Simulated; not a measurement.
# K4P4Na2In2, PBE: a self-consistent calculation at fixed positions

Program: an electronic-structure code (development build), plane waves with its own PAW datasets. The cell is a slab in vacuum. It was generated, and needn't be a real material.

## Input

Lengths are in Å, energies in eV and positions fractional. Keys for the starting density, mixing and convergence are left out.

```yaml
crystal:
  lattice:
    - [6.538841, 0.0, 0.0]
    - [-3.264764, -8.099138, 0.0]
    - [0.0, 0.0, 16.883745]
  atoms:
    - { symbol: K, position: [0.976362, 0.965181, 0.322826] }
    - { symbol: K, position: [0.237147, 0.414838, 0.045024] }
    - { symbol: K, position: [0.770798, 0.511035, 0.228447] }
    - { symbol: K, position: [0.423767, 0.838409, 0.166916] }
    - { symbol: P, position: [0.589425, 0.246041, 0.049233] }
    - { symbol: P, position: [0.500991, 0.06466, 0.343275] }
    - { symbol: P, position: [0.987987, 0.967274, 0.143064] }
    - { symbol: P, position: [0.244789, 0.472466, 0.276133] }
    - { symbol: Na, position: [0.325785, 0.181718, 0.183861] }
    - { symbol: Na, position: [0.841761, 0.206811, 0.20136] }
    - { symbol: In, position: [0.759803, 0.054336, 0.007484] }
    - { symbol: In, position: [0.227157, 0.043874, 0.018619] }
kpoints:
  mp_grid: { grid: [3, 3, 1], shift: [0.0, 0.0, 0.0] }
magnetization:
  spin_polarized: false
scf:
  occupations: { method: fermi_dirac }
  lower_state_search: "off"
hamiltonian:
  pseudopotentials: { kind: paw }
  xc: pbe
basis:
  ecutwfc: 420
```

## Result

- Free energy: -23339.1055 eV per cell, -1944.9255 eV per atom (its zero depends on the PAW datasets)
- Energy extrapolated to zero smearing: -23338.8669 eV per cell
- Valence electrons: 100
- k-points at the start of the run: 5
- Spin: not polarised

Electrons near each atom are the smooth valence density's integral over a sphere (radii in Å: K 1.40, P 1.39, Na 1.40, In 1.40). The spheres may overlap, only waves up to 11 Å⁻¹ are summed, and the values aren't ionic charges.

| Atom | Electrons |
|---|---|
| K 1 | 7.84 |
| K 2 | 7.83 |
| K 3 | 7.82 |
| K 4 | 7.84 |
| P 5 | 4.52 |
| P 6 | 3.97 |
| P 7 | 4.41 |
| P 8 | 4.01 |
| Na 9 | 8.51 |
| Na 10 | 8.33 |
| In 11 | 11.44 |
| In 12 | 11.53 |

Long-wave Fourier components of the smooth valence density, as its integral over the cell times exp(-iG·r), in electrons:

| h k l | d, Å | Re | Im |
|---|---|---|---|
| 0 0 1 | 16.884 | 45.7 | -59.4 |
| 0 0 2 | 8.442 | -2.65 | -23.5 |
| 0 1 0 | 8.099 | 29.9 | -24.3 |
| 0 1 1 | 7.302 | 5.41 | -26.5 |
| 0 1 -1 | 7.302 | 28.0 | -5.79 |
| 1 0 0 | 6.065 | 1.91 | -4.30 |
| 1 -1 0 | 6.062 | 3.56 | 1.31 |
| 0 1 2 | 5.844 | 5.06 | -6.43 |
| 0 1 -2 | 5.844 | 21.9 | -3.99 |
| 1 0 1 | 5.708 | -2.96 | -7.60 |
| 1 0 -1 | 5.708 | -1.20 | -3.97 |
| 1 -1 1 | 5.706 | -1.01 | 2.52 |
| 1 -1 -1 | 5.706 | 2.97 | 5.09 |
| 0 0 3 | 5.628 | 13.0 | 2.89 |

This state isn't known to be the ground state.
